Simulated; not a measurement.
# FeO2H2, a composed functional: a self-consistent calculation at fixed positions

Program: an electronic-structure code (development build), plane waves with its own PAW datasets. The cell is a known structure type with other elements put in, then strained and with its atoms displaced. It was generated, and needn't be a real material.

## Input

Lengths are in Å, energies in eV and positions fractional. Keys for the starting density, mixing and convergence are left out.

```yaml
crystal:
  lattice:
    - [1.599768, 2.745048, 0.046667]
    - [-1.645813, 2.771632, 0.048141]
    - [-0.002031, 0.075453, 4.507431]
  atoms:
    - { symbol: Fe, position: [0.06437, 0.923708, 0.976336], spin: 4.0 }
    - { symbol: O, position: [0.313067, 0.334461, 0.219193] }
    - { symbol: O, position: [0.679046, 0.634029, 0.763408] }
    - { symbol: H, position: [0.349713, 0.284259, 0.456919] }
    - { symbol: H, position: [0.639011, 0.693507, 0.521691] }
kpoints:
  mp_grid: { grid: [6, 6, 4], shift: [0, 0, 0] }
magnetization:
  spin_polarized: true
scf:
  occupations: { method: fermi_dirac }
hamiltonian:
  pseudopotentials: { kind: paw }
  xc:
    exchange: pbe
    correlation: pbe
    exx: { coeff: 0.311, omega: 0.201 }
basis:
  ecutwfc: 420
```

## Result

- Free energy: -5645.5466 eV per cell, -1129.1093 eV per atom (its zero depends on the PAW datasets)
- Energy extrapolated to zero smearing: -5645.5466 eV per cell
- Valence electrons: 30
- k-points at the start of the run: 76
- Spin: collinear
- Total spin moment of the cell: about 4.0 μB

Electrons near each atom are the smooth valence density's integral over a sphere (radii in Å: Fe 1.40, O 0.95, H 0.66). The spheres may overlap, only waves up to 11 Å⁻¹ are summed, and the values aren't ionic charges. The spin moments are the program's own, from other spheres that don't overlap.

| Atom | Electrons | Spin moment, μB |
|---|---|---|
| Fe 1 | 15.58 | 3.38 |
| O 2 | 5.82 | 0.06 |
| O 3 | 5.83 | 0.06 |
| H 4 | 0.81 | 0.00 |
| H 5 | 0.77 | 0.00 |

Long-wave Fourier components of the smooth valence density, as its integral over the cell times exp(-iG·r), in electrons:

| h k l | d, Å | Re | Im |
|---|---|---|---|
| 0 0 1 | 4.505 | 13.3 | 1.94 |
| 0 1 0 | 2.817 | 4.42 | 4.55 |
| 1 0 0 | 2.777 | 6.01 | -4.42 |
| 1 1 0 | 2.757 | 6.11 | 0.24 |
| 0 1 1 | 2.408 | 1.44 | 4.83 |
| 1 1 1 | 2.388 | 16.0 | 3.33 |
| 1 0 1 | 2.382 | 2.63 | -3.04 |
| 0 1 -1 | 2.370 | 15.0 | 3.42 |
| 1 0 -1 | 2.346 | 15.2 | -5.34 |
| 1 1 -1 | 2.317 | 3.13 | -1.18 |
| 0 0 2 | 2.253 | 2.67 | 2.06 |
| 0 1 2 | 1.775 | 7.10 | 5.58 |
| 1 1 2 | 1.774 | 9.94 | 3.43 |
| 1 0 2 | 1.764 | 7.97 | -0.73 |

This state isn't known to be the ground state.
